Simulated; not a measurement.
# AlCo, r2SCANh: a self-consistent calculation at fixed positions

Program: an electronic-structure code (development build), plane waves with its own PAW datasets. The cell is a known structure type with other elements put in, then strained and with its atoms displaced. It was generated, and needn't be a real material.

## Input

Lengths are in Å, energies in eV and positions fractional. Keys for the starting density, mixing and convergence are left out.

```yaml
crystal:
  lattice:
    - [2.852779, 0.032488, -0.023578]
    - [0.032488, 2.903974, 0.014404]
    - [-0.023578, 0.014404, 2.847662]
  atoms:
    - { symbol: Al, position: [0.968985, 0.050314, 0.992466], spin: 0.0 }
    - { symbol: Co, position: [0.549154, 0.41827, 0.541428], spin: 3.0 }
kpoints:
  mp_grid: { grid: [6, 6, 6], shift: [0, 0, 0] }
magnetization:
  spin_polarized: true
scf:
  occupations: { method: methfessel_paxton, width: 0.1455 }
hamiltonian:
  pseudopotentials: { kind: paw }
  xc: r2scanh
basis:
  ecutwfc: 500
```

## Result

- Free energy: -5670.6406 eV per cell, -2835.3203 eV per atom (its zero depends on the PAW datasets)
- Energy extrapolated to zero smearing: -5670.6408 eV per cell
- Valence electrons: 20
- k-points at the start of the run: 112
- Spin: collinear
- Total spin moment of the cell: about 0.2 μB

Electrons near each atom are the smooth valence density's integral over a sphere (radii in Å: Al 1.40, Co 1.39). The spheres may overlap, only waves up to 11 Å⁻¹ are summed, and the values aren't ionic charges. The spin moments are the program's own, from other spheres that don't overlap.

| Atom | Electrons | Spin moment, μB |
|---|---|---|
| Al 1 | 2.95 | -0.02 |
| Co 2 | 17.12 | 0.43 |

Long-wave Fourier components of the smooth valence density, as its integral over the cell times exp(-iG·r), in electrons:

| h k l | d, Å | Re | Im |
|---|---|---|---|
| 0 1 0 | 2.903 | -10.4 | -6.37 |
| 1 0 0 | 2.852 | -11.4 | 3.91 |
| 0 0 1 | 2.847 | -11.5 | 3.24 |
| 1 1 0 | 2.058 | 9.50 | 2.01 |
| 0 1 1 | 2.043 | 9.30 | 2.47 |
| 1 0 -1 | 2.032 | 9.54 | -0.49 |
| 0 1 -1 | 2.022 | 6.72 | 6.77 |
| 1 -1 0 | 2.012 | 6.35 | -7.09 |
| 1 0 1 | 1.998 | 7.86 | -5.17 |
| 1 1 -1 | 1.672 | -7.38 | -3.60 |
| 1 1 1 | 1.664 | -8.19 | 0.46 |
| 1 -1 -1 | 1.658 | -6.91 | 4.19 |
| 1 -1 1 | 1.629 | -3.82 | 6.81 |
| 0 2 0 | 1.452 | 3.40 | 5.86 |

This state isn't known to be the ground state.
